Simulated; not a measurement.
# HfSi, a composed functional: a self-consistent calculation at fixed positions

Program: an electronic-structure code (development build), plane waves with its own PAW datasets. The system is an isolated atom, molecule or cluster in a periodic box.

## Input

Lengths are in Å, energies in eV and positions fractional. Keys for the starting density, mixing and convergence are left out.

```yaml
crystal:
  lattice:
    - [12.182047, 0.0, 0.0]
    - [0.0, 9.287659, 0.0]
    - [0.0, 0.0, 8.921726]
  atoms:
    - { symbol: Hf, position: [0.331654582, 0.43784212, 0.4631236], spin: 2.0 }
    - { symbol: Si, position: [0.668345418, 0.56215788, 0.5368764], spin: -2.0 }
kpoints:
  mp_grid: { grid: [1, 1, 1], shift: [0.0, 0.0, 0.0] }
magnetization:
  spin_polarized: true
scf:
  occupations: { method: fermi_dirac }
hamiltonian:
  pseudopotentials: { kind: paw }
  xc: { exchange: { rpw86: 0.39, b88: 0.61 }, correlation: pbe }
basis:
  ecutwfc: 420
```

## Result

- Free energy: -16403.1554 eV per cell, -8201.5777 eV per atom (its zero depends on the PAW datasets)
- Energy extrapolated to zero smearing: -16403.0467 eV per cell
- Valence electrons: 30
- k-points at the start of the run: 1
- Spin: collinear
- Total spin moment of the cell: about -4.0 μB

Electrons near each atom are the smooth valence density's integral over a sphere (radii in Å: Hf 1.40, Si 1.40). The spheres may overlap, only waves up to 11 Å⁻¹ are summed, and the values aren't ionic charges. The spin moments are the program's own, from other spheres that don't overlap.

| Atom | Electrons | Spin moment, μB |
|---|---|---|
| Hf 1 | 23.60 | -1.60 |
| Si 2 | 2.60 | -1.71 |

Long-wave Fourier components of the smooth valence density, as its integral over the cell times exp(-iG·r), in electrons:

| h k l | d, Å | Re | Im |
|---|---|---|---|
| 1 0 0 | 12.182 | -14.2 | -18.5 |
| 0 1 0 | 9.288 | -25.9 | -7.96 |
| 0 0 1 | 8.922 | -27.1 | -4.79 |
| 1 1 0 | 7.386 | 3.37 | 20.3 |
| 1 -1 0 | 7.386 | 21.2 | 12.7 |
| 1 0 1 | 7.198 | 7.52 | 19.6 |
| 1 0 -1 | 7.198 | 18.2 | 15.0 |
| 0 1 1 | 6.434 | 21.3 | 11.7 |
| 0 1 -1 | 6.434 | 25.8 | 3.19 |
| 2 0 0 | 6.091 | -13.3 | 17.1 |
| 1 1 1 | 5.689 | 2.69 | -19.7 |
| 1 1 -1 | 5.689 | -8.83 | -18.6 |
| 1 -1 1 | 5.689 | -15.8 | -15.5 |
| 1 -1 -1 | 5.689 | -22.9 | -8.35 |

This state isn't known to be the ground state.
